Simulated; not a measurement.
# Br6Ti2Cs2, LDA: a self-consistent calculation at fixed positions

Program: an electronic-structure code (development build), plane waves with its own PAW datasets. The cell is a slab in vacuum. It was generated, and needn't be a real material.

## Input

Lengths are in Å, energies in eV and positions fractional. Keys for the starting density, mixing and convergence are left out.

```yaml
crystal:
  lattice:
    - [7.534095, 0.0, 0.0]
    - [3.656231, -6.498868, 0.0]
    - [0.0, 0.0, 16.685198]
  atoms:
    - { symbol: Br, position: [0.180465, 0.169704, 0.033007] }
    - { symbol: Br, position: [0.352667, 0.833376, 0.238084] }
    - { symbol: Br, position: [0.142859, 0.682234, 0.055894] }
    - { symbol: Br, position: [0.821454, 0.816713, 0.243312] }
    - { symbol: Br, position: [0.696085, 0.11553, 0.029254] }
    - { symbol: Br, position: [0.831379, 0.313204, 0.222559] }
    - { symbol: Ti, position: [0.031095, 0.015749, 0.344691] }
    - { symbol: Ti, position: [0.979448, 0.010013, 0.137228] }
    - { symbol: Cs, position: [0.324413, 0.343885, 0.234608] }
    - { symbol: Cs, position: [0.697496, 0.660087, 0.046616] }
kpoints:
  mp_grid: { grid: [3, 3, 1], shift: [0.0, 0.0, 0.0] }
magnetization:
  spin_polarized: false
scf:
  occupations: { method: fermi_dirac, width: 0.0528 }
  lower_state_search: "off"
hamiltonian:
  pseudopotentials: { kind: paw }
  xc: lda
basis:
  ecutwfc: 420
```

## Result

- Free energy: -32080.8356 eV per cell, -3208.0836 eV per atom (its zero depends on the PAW datasets)
- Energy extrapolated to zero smearing: -32080.7195 eV per cell
- Valence electrons: 84
- k-points at the start of the run: 5
- Spin: not polarised

Electrons near each atom are the smooth valence density's integral over a sphere (radii in Å: Br 1.40, Ti 1.40, Cs 1.40). The spheres may overlap, only waves up to 11 Å⁻¹ are summed, and the values aren't ionic charges.

| Atom | Electrons |
|---|---|
| Br 1 | 5.99 |
| Br 2 | 6.02 |
| Br 3 | 6.07 |
| Br 4 | 6.01 |
| Br 5 | 6.04 |
| Br 6 | 6.11 |
| Ti 7 | 10.46 |
| Ti 8 | 10.67 |
| Cs 9 | 6.66 |
| Cs 10 | 6.67 |

Long-wave Fourier components of the smooth valence density, as the integral over the cell of the density times exp(-iG·r), in electrons:

| h k l | d, Å | Re | Im |
|---|---|---|---|
| 0 0 1 | 16.685 | 32.1 | -55.0 |
| 0 0 2 | 8.343 | -8.83 | -18.9 |
| 1 0 0 | 6.566 | 21.5 | 0.90 |
| 0 1 0 | 6.499 | 21.2 | -0.27 |
| 1 1 0 | 6.470 | 16.1 | -1.27 |
| 1 0 1 | 6.110 | 2.10 | -11.7 |
| 1 0 -1 | 6.110 | 3.74 | 19.6 |
| 0 1 1 | 6.056 | 1.96 | -14.3 |
| 0 1 -1 | 6.056 | 2.04 | 15.8 |
| 1 1 1 | 6.032 | -2.33 | -11.6 |
| 1 1 -1 | 6.032 | 0.16 | 16.2 |
| 0 0 3 | 5.562 | 10.9 | -1.41 |
| 1 0 2 | 5.160 | 0.86 | 0.60 |
| 1 0 -2 | 5.160 | -6.25 | 4.62 |

This state isn't known to be the ground state.
